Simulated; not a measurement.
# CNa3N8, r2SCAN: a self-consistent calculation at fixed positions

Program: an electronic-structure code (development build), plane waves with its own PAW datasets. The cell is a known structure type with other elements put in, at an estimated volume. It was generated, and needn't be a real material.

## Input

Lengths are in Å, energies in eV and positions fractional. Keys for the starting density, mixing and convergence are left out.

```yaml
crystal:
  lattice:
    - [0.0, 5.046273, 0.0]
    - [5.046273, 0.0, 0.0]
    - [2.523136, 2.523136, -5.030137]
  atoms:
    - { symbol: C, position: [0.0, 0.0, 0.0] }
    - { symbol: Na, position: [0.25, 0.75, 0.5] }
    - { symbol: Na, position: [0.75, 0.25, 0.5] }
    - { symbol: Na, position: [0.5, 0.5, 0.0] }
    - { symbol: "N", position: [0.35021, 0.35021, 0.76618] }
    - { symbol: "N", position: [0.35021, 0.88361, 0.76618] }
    - { symbol: "N", position: [0.88361, 0.88361, 0.76618] }
    - { symbol: "N", position: [0.88361, 0.35021, 0.76618] }
    - { symbol: "N", position: [0.64979, 0.11639, 0.23382] }
    - { symbol: "N", position: [0.64979, 0.64979, 0.23382] }
    - { symbol: "N", position: [0.11639, 0.64979, 0.23382] }
    - { symbol: "N", position: [0.11639, 0.11639, 0.23382] }
kpoints:
  mp_grid: { grid: [4, 4, 4], shift: [0.0, 0.0, 0.5] }
magnetization:
  spin_polarized: false
scf:
  occupations: { method: fermi_dirac, width: 0.1172 }
  lower_state_search: "off"
hamiltonian:
  pseudopotentials: { kind: paw }
  xc: r2scan
basis:
  ecutwfc: 500
```

## Result

- Free energy: -7760.7420 eV per cell, -646.7285 eV per atom (its zero depends on the PAW datasets)
- Energy extrapolated to zero smearing: -7760.5889 eV per cell
- Valence electrons: 71
- k-points at the start of the run: 11
- Spin: not polarised

Electrons near each atom are the smooth valence density's integral over a sphere (radii in Å: C 1.06, Na 1.40, N 1.02). The spheres may overlap, only waves up to 11 Å⁻¹ are summed, and the values aren't ionic charges.

| Atom | Electrons |
|---|---|
| C 1 | 3.13 |
| Na 2 | 9.03 |
| Na 3 | 9.03 |
| Na 4 | 9.01 |
| N 5 | 4.28 |
| N 6 | 4.28 |
| N 7 | 4.28 |
| N 8 | 4.28 |
| N 9 | 4.28 |
| N 10 | 4.28 |
| N 11 | 4.28 |
| N 12 | 4.28 |

Long-wave Fourier components of the smooth valence density, as its integral over the cell times exp(-iG·r), in electrons:

| h k l | d, Å | Re | Im |
|---|---|---|---|
| 0 0 1 | 5.030 | -1.32 | 0.00 |
| 0 1 0 | 4.511 | -2.26 | 0.00 |
| 0 1 1 | 4.511 | -2.26 | 0.00 |
| 1 0 0 | 4.511 | -2.26 | 0.00 |
| 1 0 1 | 4.511 | -2.26 | 0.00 |
| 1 1 1 | 3.568 | -4.53 | 0.00 |
| 1 -1 0 | 3.568 | -4.53 | 0.00 |
| 1 1 0 | 2.910 | 21.7 | 0.00 |
| 1 1 2 | 2.910 | 21.7 | 0.00 |
| 1 -1 1 | 2.910 | 21.7 | 0.00 |
| 1 -1 -1 | 2.910 | 21.7 | 0.00 |
| 0 1 2 | 2.793 | -6.25 | 0.00 |
| 0 1 -1 | 2.793 | -6.25 | 0.00 |
| 1 0 2 | 2.793 | -6.25 | 0.00 |

This state isn't known to be the ground state.
